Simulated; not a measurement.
# C8Sc6Ir2, r2SCAN: a self-consistent calculation at fixed positions

Program: an electronic-structure code (development build), plane waves with its own PAW datasets. The cell matches entry 1536114 of the Crystallography Open Database, at 1.000 times its volume per atom.

## Input

Lengths are in Å, energies in eV and positions fractional. Keys for the starting density, mixing and convergence are left out.

```yaml
crystal:
  lattice:
    - [2.79977185, 6.12043846, 0.0]
    - [2.79977185, -6.12043846, 0.0]
    - [1.4822251, 0.0, -5.39959571]
  atoms:
    - { symbol: C, position: [0.2901, 0.5483, 0.9187] }
    - { symbol: C, position: [0.4517, 0.7099, 0.0813] }
    - { symbol: C, position: [0.7099, 0.4517, 0.0813] }
    - { symbol: C, position: [0.5483, 0.2901, 0.9187] }
    - { symbol: C, position: [0.0466, 0.7904, 0.4184] }
    - { symbol: C, position: [0.2096, 0.9534, 0.5816] }
    - { symbol: C, position: [0.9534, 0.2096, 0.5816] }
    - { symbol: C, position: [0.7904, 0.0466, 0.4184] }
    - { symbol: Sc, position: [0.18953, 0.81047, 0.0] }
    - { symbol: Sc, position: [0.81047, 0.18953, 0.0] }
    - { symbol: Sc, position: [0.30846, 0.69154, 0.5] }
    - { symbol: Sc, position: [0.69154, 0.30846, 0.5] }
    - { symbol: Sc, position: [0.761, 0.761, 0.7621] }
    - { symbol: Sc, position: [0.239, 0.239, 0.2379] }
    - { symbol: Ir, position: [0.27099, 0.27099, 0.72876] }
    - { symbol: Ir, position: [0.72901, 0.72901, 0.27124] }
kpoints:
  mp_grid: { grid: [4, 4, 4], shift: [0.0, 0.0, 0.0] }
magnetization:
  spin_polarized: false
scf:
  occupations: { method: gaussian, width: 0.1566 }
  lower_state_search: "off"
hamiltonian:
  pseudopotentials: { kind: paw }
  xc: r2scan
basis:
  ecutwfc: 500
```

## Result

- Free energy: -38764.4661 eV per cell, -2422.7791 eV per atom (its zero depends on the PAW datasets)
- Energy extrapolated to zero smearing: -38764.4399 eV per cell
- Valence electrons: 132
- k-points at the start of the run: 24
- Spin: not polarised

Electrons near each atom are the smooth valence density's integral over a sphere (radii in Å: C 1.06, Sc 1.40, Ir 1.40). The spheres may overlap, only waves up to 11 Å⁻¹ are summed, and the values aren't ionic charges.

| Atom | Electrons |
|---|---|
| C 1 | 4.16 |
| C 2 | 4.16 |
| C 3 | 4.16 |
| C 4 | 4.16 |
| C 5 | 4.16 |
| C 6 | 4.16 |
| C 7 | 4.16 |
| C 8 | 4.16 |
| Sc 9 | 9.83 |
| Sc 10 | 9.83 |
| Sc 11 | 9.86 |
| Sc 12 | 9.86 |
| Sc 13 | 9.92 |
| Sc 14 | 9.92 |
| Ir 15 | 16.37 |
| Ir 16 | 16.37 |

Long-wave Fourier components of the smooth valence density, as its integral over the cell times exp(-iG·r), in electrons:

| h k l | d, Å | Re | Im |
|---|---|---|---|
| 1 -1 0 | 6.120 | 19.6 | 0.00 |
| 0 0 1 | 5.400 | -2.42 | 0.00 |
| 0 1 0 | 4.941 | -2.19 | 0.00 |
| 1 0 0 | 4.941 | -2.19 | 0.00 |
| 0 1 1 | 4.184 | 12.8 | 0.00 |
| 1 0 1 | 4.184 | 12.8 | 0.00 |
| 1 -1 1 | 4.049 | -1.99 | 0.00 |
| 1 -1 -1 | 4.049 | -1.99 | 0.00 |
| 0 1 -1 | 3.272 | -11.4 | 0.00 |
| 1 0 -1 | 3.272 | -11.4 | 0.00 |
| 1 -2 0 | 3.255 | -1.97 | 0.00 |
| 2 -1 0 | 3.255 | -1.97 | 0.00 |
| 2 -2 0 | 3.060 | 16.1 | 0.00 |
| 1 -2 -1 | 3.008 | -8.02 | 0.00 |

This state isn't known to be the ground state.
